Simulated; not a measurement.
# Hf2W4, a composed functional: a self-consistent calculation at fixed positions

Program: an electronic-structure code (development build), plane waves with its own PAW datasets. The cell matches entry 1538989 of the Crystallography Open Database, at 1.004 times its volume per atom.

## Input

Lengths are in Å, energies in eV and positions fractional. Keys for the starting density, mixing and convergence are left out.

```yaml
crystal:
  lattice:
    - [0.0, 3.79630519, 3.79630519]
    - [3.79630519, 0.0, 3.79630519]
    - [3.79630519, 3.79630519, 0.0]
  atoms:
    - { symbol: Hf, position: [0.0, 0.0, 0.0] }
    - { symbol: Hf, position: [0.25, 0.25, 0.25] }
    - { symbol: W, position: [0.625, 0.625, 0.625], spin: 1.0 }
    - { symbol: W, position: [0.125, 0.625, 0.625], spin: 1.0 }
    - { symbol: W, position: [0.625, 0.625, 0.125], spin: 1.0 }
    - { symbol: W, position: [0.625, 0.125, 0.625], spin: 1.0 }
kpoints:
  mp_grid: { grid: [3, 3, 3], shift: [0, 0, 0] }
magnetization:
  spin_polarized: true
scf:
  occupations: { method: fermi_dirac }
hamiltonian:
  pseudopotentials: { kind: paw }
  xc:
    exchange: hjs_pbesol
    correlation: pbesol
    exx: { coeff: 0.266, omega: 0.26 }
basis:
  ecutwfc: 420
```

## Result

The hybrid ran on the mesh above. Its free energy and density were then corrected to a 4×4×4 mesh, by adding the change that a PBEsol run showed between the two meshes.

- Free energy: -72436.4968 eV per cell, -12072.7495 eV per atom (its zero depends on the PAW datasets)
- Valence electrons: 108
- k-points at the start of the run: 4
- Spin: collinear, with every site's spin moment under 0.01 μB

Electrons near each atom are the smooth valence density's integral over a sphere (radii in Å: Hf 1.40, W 1.40). The spheres may overlap, only waves up to 11 Å⁻¹ are summed, and the values aren't ionic charges.

| Atom | Electrons |
|---|---|
| Hf 1 | 23.87 |
| Hf 2 | 23.87 |
| W 3 | 12.67 |
| W 4 | 12.67 |
| W 5 | 12.67 |
| W 6 | 12.67 |

Long-wave Fourier components of the smooth valence density, as its integral over the cell times exp(-iG·r), in electrons:

| h k l | d, Å | Re | Im |
|---|---|---|---|
| 0 1 0 | 4.384 | 6.70 | -6.70 |
| 1 0 0 | 4.384 | 6.70 | -6.70 |
| 0 0 1 | 4.384 | 6.70 | -6.70 |
| 1 1 1 | 4.384 | 6.70 | 6.70 |
| 0 1 -1 | 2.684 | 32.1 | 0.00 |
| 1 0 -1 | 2.684 | 32.1 | 0.00 |
| 1 -1 0 | 2.684 | 32.1 | 0.00 |
| 1 1 2 | 2.684 | 32.1 | 0.00 |
| 1 2 1 | 2.684 | 32.1 | 0.00 |
| 2 1 1 | 2.684 | 32.1 | 0.00 |
| 1 -1 1 | 2.289 | 20.9 | -20.9 |
| 1 -1 -1 | 2.289 | 20.9 | 20.9 |
| 0 1 2 | 2.289 | 20.9 | 20.9 |
| 0 2 1 | 2.289 | 20.9 | 20.9 |

This state isn't known to be the ground state.
